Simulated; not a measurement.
# BaV2Ir2O8, a composed functional: a self-consistent calculation at fixed positions

Program: an electronic-structure code (development build), plane waves with its own PAW datasets. The cell is a known structure type with other elements put in, at an estimated volume. It was generated, and needn't be a real material.

## Input

Lengths are in Å, energies in eV and positions fractional. Keys for the starting density, mixing and convergence are left out.

```yaml
crystal:
  lattice:
    - [2.57804, 4.465294, 0.0]
    - [-2.57804, 4.465294, 0.0]
    - [0.0, -2.976863, 7.618543]
  atoms:
    - { symbol: Ba, position: [0.0, 0.0, 0.0] }
    - { symbol: V, position: [0.42458, 0.42458, 0.27374] }
    - { symbol: V, position: [0.57542, 0.57542, 0.72626] }
    - { symbol: Ir, position: [0.16972, 0.16972, 0.50916] }
    - { symbol: Ir, position: [0.83028, 0.83028, 0.49084] }
    - { symbol: O, position: [0.3507, 0.3507, 0.0521] }
    - { symbol: O, position: [0.6493, 0.6493, 0.9479] }
    - { symbol: O, position: [0.8775, 0.5655, 0.6585] }
    - { symbol: O, position: [0.2155, 0.8775, 0.6585] }
    - { symbol: O, position: [0.5655, 0.2155, 0.6585] }
    - { symbol: O, position: [0.1225, 0.4345, 0.3415] }
    - { symbol: O, position: [0.7845, 0.1225, 0.3415] }
    - { symbol: O, position: [0.4345, 0.7845, 0.3415] }
kpoints:
  mp_grid: { grid: [4, 4, 3], shift: [0.5, 0.5, 0.0] }
magnetization:
  spin_polarized: false
scf:
  occupations: { method: fermi_dirac }
  lower_state_search: "off"
hamiltonian:
  pseudopotentials: { kind: paw }
  xc: { exchange: { b88: 0.27, rpw86: 0.73 }, correlation: pbe }
basis:
  ecutwfc: 420
```

## Result

- Free energy: -40439.4091 eV per cell, -3110.7238 eV per atom (its zero depends on the PAW datasets)
- Energy extrapolated to zero smearing: -40439.3192 eV per cell
- Valence electrons: 118
- k-points at the start of the run: 24
- Spin: not polarised

Electrons near each atom are the smooth valence density's integral over a sphere (radii in Å: Ba 1.40, V 1.40, Ir 1.40, O 0.95). The spheres may overlap, only waves up to 11 Å⁻¹ are summed, and the values aren't ionic charges.

| Atom | Electrons |
|---|---|
| Ba 1 | 7.28 |
| V 2 | 14.31 |
| V 3 | 14.31 |
| Ir 4 | 16.10 |
| Ir 5 | 16.10 |
| O 6 | 5.68 |
| O 7 | 5.68 |
| O 8 | 5.75 |
| O 9 | 5.75 |
| O 10 | 5.75 |
| O 11 | 5.75 |
| O 12 | 5.75 |
| O 13 | 5.75 |

Long-wave Fourier components of the smooth valence density, as its integral over the cell times exp(-iG·r), in electrons:

| h k l | d, Å | Re | Im |
|---|---|---|---|
| 0 0 1 | 7.619 | -33.9 | 0.00 |
| 0 1 0 | 4.382 | -6.00 | 0.00 |
| 1 0 0 | 4.382 | -5.99 | 0.00 |
| 1 1 -1 | 4.382 | -6.00 | 0.00 |
| 1 1 0 | 4.159 | 1.27 | 0.00 |
| 0 1 -1 | 4.159 | 1.27 | 0.00 |
| 1 0 -1 | 4.159 | 1.28 | 0.00 |
| 0 0 2 | 3.809 | 6.12 | 0.00 |
| 0 1 1 | 3.518 | -20.3 | 0.00 |
| 1 0 1 | 3.518 | -20.3 | 0.00 |
| 1 1 -2 | 3.518 | -20.3 | 0.00 |
| 1 1 1 | 3.194 | 27.3 | 0.00 |
| 0 1 -2 | 3.194 | 27.3 | 0.00 |
| 1 0 -2 | 3.194 | 27.3 | 0.00 |

This state isn't known to be the ground state.
